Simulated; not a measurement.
# MnI3Bi, PBE with spin-orbit coupling: a self-consistent calculation at fixed positions

Program: an electronic-structure code (development build), plane waves with its own PAW datasets. The cell is a known structure type with other elements put in, at an estimated volume. It was generated, and needn't be a real material.

## Input

Lengths are in Å, energies in eV and positions fractional. Keys for the starting density, mixing and convergence are left out.

```yaml
crystal:
  lattice:
    - [5.575162, 0.0, 0.0]
    - [0.038922, 5.575021, 0.0]
    - [0.038922, 0.038654, 5.574894]
  atoms:
    - { symbol: Mn, position: [0.5, 0.5, 0.5], spin: 4.5, spin_axis: [0.6956, 0.4775, 0.53678] }
    - { symbol: I, position: [0.0, 0.5, 0.5] }
    - { symbol: I, position: [0.5, 0.0, 0.5] }
    - { symbol: I, position: [0.5, 0.5, 0.0] }
    - { symbol: Bi, position: [0.0, 0.0, 0.0] }
kpoints:
  mp_grid: { grid: [3, 3, 3], shift: [0.0, 0.0, 0.0] }
magnetization:
  noncollinear: true
  spin_orbit: true
scf:
  occupations: { method: gaussian, width: 0.0294 }
hamiltonian:
  pseudopotentials: { kind: paw_fr }
  xc: pbe
basis:
  ecutwfc: 420
```

## Result

- Free energy: -38885.8179 eV per cell, -7777.1636 eV per atom (its zero depends on the PAW datasets)
- Energy extrapolated to zero smearing: -38885.8179 eV per cell
- Valence electrons: 81
- k-points at the start of the run: 14
- Spin: spinor wavefunctions
- Total spin moment of the cell: about (3.8, -3.1, 0.3) μB

Electrons near each atom are the smooth valence density's integral over a sphere (radii in Å: Mn 1.40, I 1.40, Bi 1.40). The spheres may overlap, only waves up to 11 Å⁻¹ are summed, and the values aren't ionic charges. The spin moments are the program's own, under a smooth weight round each atom that overlaps its neighbours', so an atom can show some of a neighbour's spin and they needn't add up to the total.

| Atom | Electrons | Spin moment (x, y, z), μB |
|---|---|---|
| Mn 1 | 13.98 | 3.13, -2.54, 0.23 |
| I 2 | 15.14 | 0.05, -0.04, 0.00 |
| I 3 | 15.14 | 0.05, -0.04, 0.00 |
| I 4 | 15.14 | 0.05, -0.04, 0.00 |
| Bi 5 | 12.68 | -0.01, 0.01, 0.00 |

Long-wave Fourier components of the smooth valence density, as its integral over the cell times exp(-iG·r), in electrons:

| h k l | d, Å | Re | Im |
|---|---|---|---|
| 0 0 1 | 5.575 | -15.4 | 0.00 |
| 1 0 0 | 5.575 | -15.4 | 0.00 |
| 0 1 0 | 5.575 | -15.4 | 0.00 |
| 1 0 1 | 3.956 | 9.39 | 0.00 |
| 0 1 1 | 3.956 | 9.39 | 0.00 |
| 1 1 0 | 3.956 | 9.39 | 0.00 |
| 1 0 -1 | 3.929 | 9.36 | 0.00 |
| 1 -1 0 | 3.928 | 9.36 | 0.00 |
| 0 1 -1 | 3.928 | 9.36 | 0.00 |
| 1 1 1 | 3.241 | 30.1 | 0.00 |
| 1 -1 -1 | 3.211 | 29.9 | 0.00 |
| 1 1 -1 | 3.211 | 29.9 | 0.00 |
| 1 -1 1 | 3.211 | 29.9 | 0.00 |
| 0 0 2 | 2.787 | 45.5 | 0.00 |

This state isn't known to be the ground state.
